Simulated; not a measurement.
# Mg4Pt2Si2, r2SCAN: a self-consistent calculation at fixed positions

Program: an electronic-structure code (development build), plane waves with its own PAW datasets. The cell matches entry 9007784 of the Crystallography Open Database, at 1.021 times its volume per atom.

## Input

Lengths are in Å, energies in eV and positions fractional. Keys for the starting density, mixing and convergence are left out.

```yaml
crystal:
  lattice:
    - [2.141982, 3.710019, 0.0]
    - [-2.141982, 3.710019, 0.0]
    - [0.0, 0.0, 8.602166]
  atoms:
    - { symbol: Mg, position: [0.33333, 0.33334, 0.5782] }
    - { symbol: Mg, position: [0.66666, 0.66667, 0.0782] }
    - { symbol: Mg, position: [0.33333, 0.33334, 0.9218] }
    - { symbol: Mg, position: [0.66667, 0.66667, 0.4218] }
    - { symbol: Pt, position: [0.33333, 0.33334, 0.25] }
    - { symbol: Pt, position: [0.66666, 0.66667, 0.75] }
    - { symbol: Si, position: [0.0, 0.0, 0.25] }
    - { symbol: Si, position: [0.0, 0.0, 0.75] }
kpoints:
  mp_grid: { grid: [5, 5, 2], shift: [0.0, 0.0, 0.0] }
magnetization:
  spin_polarized: false
scf:
  occupations: { method: fermi_dirac }
  lower_state_search: "off"
hamiltonian:
  pseudopotentials: { kind: paw }
  xc: r2scan
basis:
  ecutwfc: 500
```

## Result

- Free energy: -34062.5506 eV per cell, -4257.8188 eV per atom (its zero depends on the PAW datasets)
- Energy extrapolated to zero smearing: -34062.5097 eV per cell
- Valence electrons: 84
- k-points at the start of the run: 10
- Spin: not polarised

Electrons near each atom are the smooth valence density's integral over a sphere (radii in Å: Mg 1.40, Pt 1.40, Si 1.40). The spheres may overlap, only waves up to 11 Å⁻¹ are summed, and the values aren't ionic charges.

| Atom | Electrons |
|---|---|
| Mg 1 | 9.06 |
| Mg 2 | 9.06 |
| Mg 3 | 9.06 |
| Mg 4 | 9.06 |
| Pt 5 | 17.21 |
| Pt 6 | 17.21 |
| Si 7 | 3.47 |
| Si 8 | 3.47 |

Long-wave Fourier components of the smooth valence density, as its integral over the cell times exp(-iG·r), in electrons:

| h k l | d, Å | Re | Im |
|---|---|---|---|
| 0 0 2 | 4.301 | -14.2 | 0.00 |
| 0 1 0 | 3.710 | -25.0 | 0.00 |
| 1 0 0 | 3.710 | -25.0 | 0.00 |
| 1 1 0 | 3.710 | -25.0 | 0.00 |
| 0 1 1 | 3.407 | -8.79 | 0.00 |
| 0 1 -1 | 3.407 | 8.79 | 0.00 |
| 1 0 1 | 3.407 | -8.79 | 0.00 |
| 1 0 -1 | 3.407 | 8.79 | 0.00 |
| 1 1 1 | 3.407 | 8.79 | 0.00 |
| 1 1 -1 | 3.407 | -8.79 | 0.00 |
| 0 1 2 | 2.809 | 0.87 | 0.00 |
| 0 1 -2 | 2.809 | 0.87 | 0.00 |
| 1 0 2 | 2.809 | 0.87 | 0.00 |
| 1 0 -2 | 2.809 | 0.87 | 0.00 |

This state isn't known to be the ground state.
